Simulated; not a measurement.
# Nd2NO3Al, PBE: a self-consistent calculation at fixed positions

Program: an electronic-structure code (development build), plane waves with its own PAW datasets. The cell is disordered. It was generated, and needn't be a real material.

## Input

Lengths are in Å, energies in eV and positions fractional. Keys for the starting density, mixing and convergence are left out.

```yaml
crystal:
  lattice:
    - [4.803512, -1.761176, -0.019785]
    - [0.143903, 3.883039, 0.052645]
    - [0.964423, 0.321266, 5.152492]
  atoms:
    - { symbol: Nd, position: [0.357815, 0.618355, 0.659502] }
    - { symbol: "N", position: [0.786352, 0.011887, 0.798431] }
    - { symbol: O, position: [0.299182, 0.123853, 0.388802] }
    - { symbol: O, position: [0.430002, 0.843517, 0.075806] }
    - { symbol: Al, position: [0.902655, 0.016118, 0.41783] }
    - { symbol: O, position: [0.874525, 0.584195, 0.641901] }
    - { symbol: Nd, position: [0.735602, 0.470274, 0.10681] }
kpoints:
  mp_grid: { grid: [4, 5, 4], shift: [0.5, 0.5, 0.5] }
magnetization:
  spin_polarized: false
scf:
  occupations: { method: fermi_dirac }
  lower_state_search: "off"
hamiltonian:
  pseudopotentials: { kind: paw }
  xc: pbe
basis:
  ecutwfc: 420
```

## Result

- Free energy: -17283.7304 eV per cell, -2469.1043 eV per atom (its zero depends on the PAW datasets)
- Energy extrapolated to zero smearing: -17283.2281 eV per cell
- Valence electrons: 54
- k-points at the start of the run: 40
- Spin: not polarised

Electrons near each atom are the smooth valence density's integral over a sphere (radii in Å: Nd 1.40, N 1.02, O 0.95, Al 1.40). The spheres may overlap, only waves up to 11 Å⁻¹ are summed, and the values aren't ionic charges.

| Atom | Electrons |
|---|---|
| Nd 1 | 11.61 |
| N 2 | 4.67 |
| O 3 | 5.67 |
| O 4 | 5.51 |
| Al 5 | 2.98 |
| O 6 | 5.64 |
| Nd 7 | 11.72 |

Long-wave Fourier components of the smooth valence density, as its integral over the cell times exp(-iG·r), in electrons:

| h k l | d, Å | Re | Im |
|---|---|---|---|
| 0 0 1 | 5.147 | -0.39 | 3.78 |
| 1 0 0 | 4.784 | -7.68 | 3.78 |
| 1 0 1 | 3.874 | -2.68 | 12.8 |
| 0 1 0 | 3.662 | -6.99 | 6.79 |
| 1 -1 0 | 3.512 | -3.19 | -2.05 |
| 1 0 -1 | 3.223 | -2.65 | 6.32 |
| 0 1 1 | 3.194 | -6.68 | -2.62 |
| 1 -1 1 | 2.907 | -14.9 | 0.00 |
| 1 -1 -1 | 2.895 | 5.74 | 0.25 |
| 0 1 -1 | 2.810 | 6.44 | 4.20 |
| 0 0 2 | 2.573 | -1.20 | -11.3 |
| 1 1 0 | 2.536 | -0.30 | -8.07 |
| 1 1 1 | 2.469 | -4.95 | -1.26 |
| 1 0 2 | 2.461 | 2.54 | 0.97 |

This state isn't known to be the ground state.
